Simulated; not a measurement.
# Ni5Yb, PBE: a self-consistent calculation at fixed positions

Program: an electronic-structure code (development build), plane waves with its own PAW datasets. The cell is strained, with displaced atoms. It was generated, and needn't be a real material.

## Input

Lengths are in Å, energies in eV and positions fractional. Keys for the starting density, mixing and convergence are left out.

```yaml
crystal:
  lattice:
    - [4.954979, -0.053161, -0.070027]
    - [-2.523528, 4.365771, 0.099244]
    - [-0.057356, 0.060746, 4.057074]
  atoms:
    - { symbol: Ni, position: [0.471985, 0.974635, 0.558617] }
    - { symbol: Ni, position: [0.527094, 0.496479, 0.494356] }
    - { symbol: Ni, position: [0.978907, 0.480534, 0.440563] }
    - { symbol: Yb, position: [0.020578, 0.014634, 0.089503] }
    - { symbol: Ni, position: [0.338145, 0.695154, 0.019054] }
    - { symbol: Ni, position: [0.740865, 0.3507, 0.987451] }
kpoints:
  mp_grid: { grid: [4, 4, 5], shift: [0.0, 0.5, 0.5] }
magnetization:
  spin_polarized: false
scf:
  occupations: { method: fermi_dirac }
  lower_state_search: "off"
hamiltonian:
  pseudopotentials: { kind: paw }
  xc: pbe
basis:
  ecutwfc: 420
```

## Result

- Free energy: -42993.7196 eV per cell, -7165.6199 eV per atom (its zero depends on the PAW datasets)
- Energy extrapolated to zero smearing: -42993.4864 eV per cell
- Valence electrons: 114
- k-points at the start of the run: 40
- Spin: not polarised

Electrons near each atom are the smooth valence density's integral over a sphere (radii in Å: Ni 1.38, Yb 1.40). The spheres may overlap, only waves up to 11 Å⁻¹ are summed, and the values aren't ionic charges.

| Atom | Electrons |
|---|---|
| Ni 1 | 17.79 |
| Ni 2 | 17.66 |
| Ni 3 | 18.04 |
| Yb 4 | 22.04 |
| Ni 5 | 17.82 |
| Ni 6 | 17.91 |

Long-wave Fourier components of the smooth valence density, as its integral over the cell times exp(-iG·r), in electrons:

| h k l | d, Å | Re | Im |
|---|---|---|---|
| 1 -1 0 | 4.340 | -18.1 | -1.86 |
| 0 1 0 | 4.337 | -10.7 | 0.54 |
| 1 0 0 | 4.263 | -5.03 | 1.75 |
| 0 0 1 | 4.055 | 2.78 | -11.4 |
| 1 -1 -1 | 3.022 | 5.44 | 13.4 |
| 0 1 1 | 3.006 | 15.1 | 1.79 |
| 1 0 -1 | 2.952 | 21.0 | 15.5 |
| 1 0 1 | 2.924 | 17.0 | -18.4 |
| 0 1 -1 | 2.919 | 14.4 | -1.14 |
| 1 -1 1 | 2.907 | 8.36 | -4.49 |
| 1 -2 0 | 2.520 | 26.1 | 4.78 |
| 2 -1 0 | 2.476 | 23.0 | -4.97 |
| 1 1 0 | 2.475 | 24.9 | -21.3 |
| 1 -2 -1 | 2.179 | 43.0 | 13.7 |

This state isn't known to be the ground state.
